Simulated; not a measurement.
# Br7Be4Te, a composed functional: a self-consistent calculation at fixed positions

Program: an electronic-structure code (development build), plane waves with its own PAW datasets. The cell is a known structure type with other elements put in, at an estimated volume, with no exact symmetry. It was generated, and needn't be a real material.

## Input

Lengths are in Å, energies in eV and positions fractional. Keys for the starting density, mixing and convergence are left out.

```yaml
crystal:
  lattice:
    - [-0.05002751, 5.08214015, 4.98893603]
    - [4.9666932, -0.16548552, 5.10439303]
    - [4.92625535, 5.15716131, -0.12504868]
  atoms:
    - { symbol: Br, position: [0.75118, 0.761433, 0.7366] }
    - { symbol: Br, position: [0.728478, 0.26411, 0.253286] }
    - { symbol: Br, position: [0.736917, 0.256698, 0.725427] }
    - { symbol: Br, position: [0.246825, 0.756231, 0.731664] }
    - { symbol: Br, position: [0.250259, 0.738823, 0.257354] }
    - { symbol: Br, position: [0.731345, 0.760968, 0.262073] }
    - { symbol: Br, position: [0.268406, 0.243015, 0.725284] }
    - { symbol: Be, position: [0.630335, 0.635783, 0.605053] }
    - { symbol: Be, position: [0.122623, 0.621849, 0.612496] }
    - { symbol: Be, position: [0.629865, 0.624759, 0.115684] }
    - { symbol: Be, position: [0.633335, 0.109426, 0.634613] }
    - { symbol: Te, position: [0.978428, 0.010463, 0.995181] }
kpoints:
  mp_grid: { grid: [3, 3, 3], shift: [0.5, 0.5, 0.0] }
magnetization:
  spin_polarized: false
scf:
  occupations: { method: gaussian, width: 0.1829 }
  lower_state_search: "off"
hamiltonian:
  pseudopotentials: { kind: paw }
  xc: { exchange: r2scan, correlation: pbe }
basis:
  ecutwfc: 500
```

## Result

- Free energy: -26911.4811 eV per cell, -2242.6234 eV per atom (its zero depends on the PAW datasets)
- Energy extrapolated to zero smearing: -26911.4206 eV per cell
- Valence electrons: 73
- k-points at the start of the run: 14
- Spin: not polarised

Electrons near each atom are the smooth valence density's integral over a sphere (radii in Å: Br 1.40, Be 1.31, Te 1.40). The spheres may overlap, only waves up to 11 Å⁻¹ are summed, and the values aren't ionic charges.

| Atom | Electrons |
|---|---|
| Br 1 | 6.39 |
| Br 2 | 6.33 |
| Br 3 | 6.40 |
| Br 4 | 6.34 |
| Br 5 | 6.33 |
| Br 6 | 6.41 |
| Br 7 | 6.32 |
| Be 8 | 2.27 |
| Be 9 | 2.23 |
| Be 10 | 2.10 |
| Be 11 | 2.60 |
| Te 12 | 14.53 |

Long-wave Fourier components of the smooth valence density, as its integral over the cell times exp(-iG·r), in electrons:

| h k l | d, Å | Re | Im |
|---|---|---|---|
| 0 1 0 | 5.999 | 12.0 | 6.42 |
| 0 0 1 | 5.936 | 7.99 | 7.38 |
| 1 0 0 | 5.827 | 9.30 | 9.04 |
| 1 1 1 | 5.751 | 10.9 | -5.98 |
| 1 0 1 | 5.197 | 18.3 | 2.49 |
| 1 1 0 | 5.105 | 18.2 | 2.17 |
| 0 1 1 | 4.971 | 18.3 | 0.65 |
| 0 1 -1 | 3.730 | 6.98 | -2.18 |
| 1 -1 0 | 3.625 | 6.88 | 1.35 |
| 1 0 -1 | 3.566 | 7.46 | 0.76 |
| 1 1 2 | 3.561 | 7.11 | 0.09 |
| 2 1 1 | 3.560 | 6.76 | 2.05 |
| 1 2 1 | 3.557 | 6.98 | 1.04 |
| 1 -1 1 | 3.172 | 11.3 | 4.50 |

This state isn't known to be the ground state.
